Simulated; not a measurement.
# EuF3Rb, PBE +U with spin-orbit coupling: a self-consistent calculation at fixed positions

Program: an electronic-structure code (development build), plane waves with its own PAW datasets. The cell is a known structure type with other elements put in, at an estimated volume. It was generated, and needn't be a real material.

## Input

Lengths are in Å, energies in eV and positions fractional. Keys for the starting density, mixing and convergence are left out.

```yaml
crystal:
  lattice:
    - [4.97966995, 0.0, 0.0]
    - [0.0, 4.97966995, 0.0]
    - [0.0, 0.0, 4.97966995]
  atoms:
    - { symbol: Eu, position: [0.0, 0.0, 0.0] }
    - { symbol: F, position: [0.5, 0.0, 0.0] }
    - { symbol: F, position: [0.0, 0.5, 0.0] }
    - { symbol: F, position: [0.0, 0.0, 0.5] }
    - { symbol: Rb, position: [0.5, 0.5, 0.5] }
kpoints:
  mp_grid: { grid: [4, 4, 4], shift: [0.0, 0.0, 0.0] }
magnetization:
  noncollinear: true
  spin_orbit: true
scf:
  occupations: { method: fermi_dirac, width: 0.0242 }
hamiltonian:
  pseudopotentials: { kind: paw_fr }
  xc: pbe
  hubbard:
    projectors: all-electron-ortho-atomic
    sites: [{ species: Eu, l: f, u: 4.99, j: 0.58 }]
basis:
  ecutwfc: 420
```

## Result

- Free energy: -14471.5770 eV per cell, -2894.3154 eV per atom (its zero depends on the PAW datasets)
- Energy extrapolated to zero smearing: -14471.5612 eV per cell
- Valence electrons: 47
- k-points at the start of the run: 36 (the crystal's symmetry wasn't imposed)
- Spin: spinor wavefunctions, with every site's spin moment under 0.01 μB

Electrons near each atom are the smooth valence density's integral over a sphere (radii in Å: Eu 1.40, F 0.96, Rb 1.40). The spheres may overlap, only waves up to 11 Å⁻¹ are summed, and the values aren't ionic charges.

| Atom | Electrons |
|---|---|
| Eu 1 | 14.55 |
| F 2 | 6.66 |
| F 3 | 6.66 |
| F 4 | 6.66 |
| Rb 5 | 7.44 |

Eigenvalues of the Hubbard occupation matrices (spin and orbital together):

- Eu 1 4f: 0.00 0.00 0.00 0.00 0.00 0.00 0.26 0.26 1.00 1.00 1.00 1.00 1.00 1.00

Long-wave Fourier components of the smooth valence density, as its integral over the cell times exp(-iG·r), in electrons:

| h k l | d, Å | Re | Im |
|---|---|---|---|
| 0 0 1 | 4.980 | 13.2 | 0.00 |
| 0 1 0 | 4.980 | 13.2 | 0.00 |
| 1 0 0 | 4.980 | 13.2 | 0.00 |
| 0 1 1 | 3.521 | 9.88 | 0.00 |
| 0 1 -1 | 3.521 | 9.88 | 0.00 |
| 1 0 1 | 3.521 | 9.88 | 0.00 |
| 1 0 -1 | 3.521 | 9.88 | 0.00 |
| 1 1 0 | 3.521 | 9.88 | 0.00 |
| 1 -1 0 | 3.521 | 9.88 | 0.00 |
| 1 1 1 | 2.875 | -10.8 | 0.00 |
| 1 1 -1 | 2.875 | -10.8 | 0.00 |
| 1 -1 1 | 2.875 | -10.8 | 0.00 |
| 1 -1 -1 | 2.875 | -10.8 | 0.00 |
| 0 0 2 | 2.490 | 26.0 | 0.00 |

A later search on this cell and these settings reached a lower state, so the state above isn't the ground state.
